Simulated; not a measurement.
# S2NiLi, B3LYP: a self-consistent calculation at fixed positions

Program: an electronic-structure code (development build), plane waves with its own PAW datasets. The cell is a known structure type with other elements put in, at an estimated volume. It was generated, and needn't be a real material.

## Input

Lengths are in Å, energies in eV and positions fractional. Keys for the starting density, mixing and convergence are left out.

```yaml
crystal:
  lattice:
    - [3.976825, 0.0, 0.0]
    - [-1.988413, 3.444032, 0.0]
    - [0.0, 0.0, 6.297601]
  atoms:
    - { symbol: S, position: [0.6667, 0.3333, 0.1275] }
    - { symbol: S, position: [0.3333, 0.6667, 0.6173] }
    - { symbol: Ni, position: [0.3333, 0.6667, 0.0], spin: 2.0 }
    - { symbol: Li, position: [0.0, 0.0, 0.4004] }
kpoints:
  mp_grid: { grid: [5, 5, 3], shift: [0, 0, 0] }
magnetization:
  spin_polarized: true
scf:
  occupations: { method: fermi_dirac, width: 0.0364 }
hamiltonian:
  pseudopotentials: { kind: paw }
  xc: b3lyp
basis:
  ecutwfc: 420
```

## Result

- Free energy: -7866.3971 eV per cell, -1966.5993 eV per atom (its zero depends on the PAW datasets)
- Energy extrapolated to zero smearing: -7866.3970 eV per cell
- Valence electrons: 33
- k-points at the start of the run: 24
- Spin: collinear
- Total spin moment of the cell: about 3.0 μB

Electrons near each atom are the smooth valence density's integral over a sphere (radii in Å: S 1.32, Ni 1.38, Li 1.40). The spheres may overlap, only waves up to 11 Å⁻¹ are summed, and the values aren't ionic charges. The spin moments are the program's own, from other spheres that don't overlap.

| Atom | Electrons | Spin moment, μB |
|---|---|---|
| S 1 | 5.35 | 0.23 |
| S 2 | 5.07 | 0.66 |
| Ni 3 | 17.10 | 1.64 |
| Li 4 | 2.46 | 0.02 |

Long-wave Fourier components of the smooth valence density, as its integral over the cell times exp(-iG·r), in electrons:

| h k l | d, Å | Re | Im |
|---|---|---|---|
| 0 0 1 | 6.298 | 14.3 | -1.66 |
| 1 -1 0 | 3.444 | -8.45 | 12.2 |
| 0 1 0 | 3.444 | -8.50 | 12.3 |
| 1 0 0 | 3.444 | -8.44 | -12.2 |
| 0 0 2 | 3.149 | 14.5 | -3.85 |
| 1 -1 1 | 3.022 | -11.4 | 7.46 |
| 1 -1 -1 | 3.022 | -4.97 | 9.36 |
| 0 1 1 | 3.022 | -11.4 | 7.32 |
| 0 1 -1 | 3.022 | -5.00 | 9.33 |
| 1 0 1 | 3.022 | -4.97 | -9.36 |
| 1 0 -1 | 3.022 | -11.4 | -7.46 |
| 1 -1 2 | 2.324 | -5.44 | 13.2 |
| 1 -1 -2 | 2.324 | -5.31 | 7.37 |
| 1 0 2 | 2.324 | -5.31 | -7.38 |

This state isn't known to be the ground state.
